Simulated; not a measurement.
# BBaGeH, ωPBEh: a self-consistent calculation at fixed positions

Program: an electronic-structure code (development build), plane waves with its own PAW datasets. The cell is a known structure type with other elements put in, then strained and with its atoms displaced. It was generated, and needn't be a real material.

## Input

Lengths are in Å, energies in eV and positions fractional. Keys for the starting density, mixing and convergence are left out.

```yaml
crystal:
  lattice:
    - [2.062504, 3.6541, 0.001677]
    - [-2.057672, 3.651311, -0.028964]
    - [0.036894, -0.018969, 5.045762]
  atoms:
    - { symbol: B, position: [0.634279, 0.722161, 0.573052] }
    - { symbol: Ba, position: [0.989023, 0.986842, 0.987746] }
    - { symbol: Ge, position: [0.315159, 0.371476, 0.449346] }
    - { symbol: H, position: [0.705769, 0.646461, 0.898654] }
kpoints:
  mp_grid: { grid: [3, 3, 2], shift: [0, 0, 0] }
magnetization:
  spin_polarized: false
scf:
  occupations: { method: fermi_dirac, width: 0.1348 }
hamiltonian:
  pseudopotentials: { kind: paw }
  xc: wpbeh
basis:
  ecutwfc: 420
```

## Result

The hybrid ran on the mesh above. Its free energy and density were then corrected to a 5×5×4 mesh, by adding the change that a PBE run showed between the two meshes.

- Free energy: -10417.5027 eV per cell, -2604.3757 eV per atom (its zero depends on the PAW datasets)
- Valence electrons: 28
- k-points at the start of the run: 10
- Spin: not polarised

Electrons near each atom are the smooth valence density's integral over a sphere (radii in Å: B 1.15, Ba 1.40, Ge 1.40, H 0.66). The spheres may overlap, only waves up to 11 Å⁻¹ are summed, and the values aren't ionic charges.

| Atom | Electrons |
|---|---|
| B 1 | 2.30 |
| Ba 2 | 7.43 |
| Ge 3 | 12.83 |
| H 4 | 0.66 |

Long-wave Fourier components of the smooth valence density, as its integral over the cell times exp(-iG·r), in electrons:

| h k l | d, Å | Re | Im |
|---|---|---|---|
| 0 0 1 | 5.045 | -6.24 | -1.75 |
| 1 1 0 | 3.653 | -1.15 | 8.63 |
| 1 0 0 | 3.591 | -1.07 | -7.46 |
| 0 1 0 | 3.586 | -3.64 | -5.04 |
| 1 1 -1 | 2.969 | 3.61 | -8.32 |
| 1 1 1 | 2.948 | 10.7 | -6.61 |
| 0 1 -1 | 2.946 | 12.6 | 4.12 |
| 1 0 1 | 2.938 | 3.82 | 9.24 |
| 1 0 -1 | 2.913 | 11.0 | 7.21 |
| 0 1 1 | 2.901 | 6.14 | 8.13 |
| 0 0 2 | 2.523 | 9.83 | 5.33 |
| 2 1 0 | 2.098 | 9.61 | 0.02 |
| 1 2 0 | 2.095 | 9.07 | -2.63 |
| 1 1 -2 | 2.083 | 2.62 | 6.95 |

This state isn't known to be the ground state.
